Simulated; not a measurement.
# O3CsZrOs6Pd2, r2SCAN: a self-consistent calculation at fixed positions

Program: an electronic-structure code (development build), plane waves with its own PAW datasets. The cell is a stack of two films. It was generated, and needn't be a real material.

## Input

Lengths are in Å, energies in eV and positions fractional. Keys for the starting density, mixing and convergence are left out.

```yaml
crystal:
  lattice:
    - [4.723987, -0.006617, 0.014614]
    - [-0.006617, 4.707661, 0.004191]
    - [0.031323, 0.008982, 10.08121]
  atoms:
    - { symbol: O, position: [0.278643, 0.268911, 0.304606] }
    - { symbol: O, position: [0.79163, 0.807939, 0.297366] }
    - { symbol: O, position: [0.787283, 0.28143, 0.097895] }
    - { symbol: Cs, position: [0.309663, 0.79049, 0.096991] }
    - { symbol: Zr, position: [0.793704, 0.304264, 0.299543] }
    - { symbol: Os, position: [0.106956, 0.993418, 0.5159] }
    - { symbol: Os, position: [0.339243, 0.77804, 0.791547] }
    - { symbol: Os, position: [0.587911, 0.018701, 0.524951] }
    - { symbol: Os, position: [0.354312, 0.252828, 0.792493] }
    - { symbol: Os, position: [0.818969, 0.511491, 0.657147] }
    - { symbol: Os, position: [0.848169, 0.525617, 0.923495] }
    - { symbol: Pd, position: [0.867796, 0.003369, 0.79908] }
    - { symbol: Pd, position: [0.353794, 0.506117, 0.517032] }
kpoints:
  mp_grid: { grid: [4, 4, 2], shift: [0.0, 0.0, 0.5] }
magnetization:
  spin_polarized: false
scf:
  occupations: { method: cold, width: 0.1639 }
  lower_state_search: "off"
hamiltonian:
  pseudopotentials: { kind: paw }
  xc: r2scan
basis:
  ecutwfc: 500
```

## Result

- Free energy: -93934.2374 eV per cell, -7225.7106 eV per atom (its zero depends on the PAW datasets)
- Energy extrapolated to zero smearing: -93934.2317 eV per cell
- Valence electrons: 171
- k-points at the start of the run: 16
- Spin: not polarised

Electrons near each atom are the smooth valence density's integral over a sphere (radii in Å: O 0.95, Cs 1.40, Zr 1.40, Os 1.40, Pd 1.40). The spheres may overlap, only waves up to 11 Å⁻¹ are summed, and the values aren't ionic charges.

| Atom | Electrons |
|---|---|
| O 1 | 5.54 |
| O 2 | 5.52 |
| O 3 | 5.64 |
| Cs 4 | 6.74 |
| Zr 5 | 9.86 |
| Os 6 | 14.99 |
| Os 7 | 15.18 |
| Os 8 | 15.11 |
| Os 9 | 15.09 |
| Os 10 | 14.66 |
| Os 11 | 14.63 |
| Pd 12 | 17.70 |
| Pd 13 | 17.54 |

Long-wave Fourier components of the smooth valence density, as its integral over the cell times exp(-iG·r), in electrons:

| h k l | d, Å | Re | Im |
|---|---|---|---|
| 0 0 1 | 10.081 | -24.6 | 41.3 |
| 0 0 2 | 5.040 | -4.77 | 11.8 |
| 1 0 0 | 4.724 | 0.23 | 7.07 |
| 0 1 0 | 4.708 | 0.98 | -6.23 |
| 1 0 1 | 4.288 | 14.6 | 11.2 |
| 0 1 1 | 4.268 | -16.0 | 6.54 |
| 1 0 -1 | 4.267 | 7.10 | 11.7 |
| 0 1 -1 | 4.263 | 1.16 | 0.93 |
| 1 0 2 | 3.458 | -4.71 | -4.01 |
| 0 1 2 | 3.444 | -2.89 | 11.4 |
| 0 1 -2 | 3.437 | -8.04 | -0.78 |
| 1 0 -2 | 3.436 | -5.95 | -12.4 |
| 0 0 3 | 3.360 | -33.1 | 3.07 |
| 1 -1 0 | 3.339 | -0.51 | -2.70 |

This state isn't known to be the ground state.
